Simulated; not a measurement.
# S3SeInHgAu2, r2SCAN: a self-consistent calculation at fixed positions

Program: an electronic-structure code (development build), plane waves with its own PAW datasets. The cell is a crystal's, with a point defect. It was generated, and needn't be a real material.

## Input

Lengths are in Å, energies in eV and positions fractional. Keys for the starting density, mixing and convergence are left out.

```yaml
crystal:
  lattice:
    - [-0.062731, 5.866657, -0.036217]
    - [5.545805, -0.062731, -0.069447]
    - [2.808248, 2.936753, -5.652089]
  atoms:
    - { symbol: S, position: [0.389241, 0.405636, 0.738051] }
    - { symbol: S, position: [0.629319, 0.133893, 0.264411] }
    - { symbol: Se, position: [0.871159, 0.837874, 0.755159] }
    - { symbol: S, position: [0.166931, 0.556026, 0.242422] }
    - { symbol: In, position: [0.506244, 0.487099, 0.97655] }
    - { symbol: Hg, position: [0.976869, 0.012912, 0.015476] }
    - { symbol: Au, position: [0.775507, 0.270991, 0.473655] }
    - { symbol: Au, position: [0.259433, 0.783865, 0.495202] }
kpoints:
  mp_grid: { grid: [4, 4, 3], shift: [0.0, 0.0, 0.5] }
magnetization:
  spin_polarized: false
scf:
  occupations: { method: fermi_dirac }
  lower_state_search: "off"
hamiltonian:
  pseudopotentials: { kind: paw }
  xc: r2scan
basis:
  ecutwfc: 500
```

## Result

- Free energy: -53961.7271 eV per cell, -6745.2159 eV per atom (its zero depends on the PAW datasets)
- Energy extrapolated to zero smearing: -53961.6675 eV per cell
- Valence electrons: 105
- k-points at the start of the run: 26
- Spin: not polarised

Electrons near each atom are the smooth valence density's integral over a sphere (radii in Å: S 1.32, Se 1.40, In 1.40, Hg 1.40, Au 1.40). The spheres may overlap, only waves up to 11 Å⁻¹ are summed, and the values aren't ionic charges.

| Atom | Electrons |
|---|---|
| S 1 | 5.50 |
| S 2 | 5.62 |
| Se 3 | 15.39 |
| S 4 | 5.57 |
| In 5 | 11.98 |
| Hg 6 | 18.61 |
| Au 7 | 18.04 |
| Au 8 | 18.01 |

Long-wave Fourier components of the smooth valence density, as its integral over the cell times exp(-iG·r), in electrons:

| h k l | d, Å | Re | Im |
|---|---|---|---|
| 0 0 1 | 5.598 | -4.84 | 6.09 |
| 1 0 1 | 5.223 | 0.12 | 6.62 |
| 1 0 0 | 5.168 | 13.0 | 9.04 |
| 0 1 1 | 5.017 | -8.00 | 0.69 |
| 0 1 0 | 4.920 | 9.72 | 5.04 |
| 1 -1 0 | 4.074 | 4.94 | 0.60 |
| 1 1 1 | 3.985 | -12.6 | 4.57 |
| 1 -1 -1 | 3.309 | 41.9 | -18.4 |
| 1 1 2 | 3.288 | 47.6 | -21.3 |
| 1 -1 1 | 3.280 | 50.4 | 25.5 |
| 1 1 0 | 3.207 | 42.5 | 13.8 |
| 1 0 2 | 3.167 | -3.08 | -8.35 |
| 0 1 2 | 3.132 | 6.34 | -11.8 |
| 1 0 -1 | 3.130 | 9.46 | -0.79 |

This state isn't known to be the ground state.
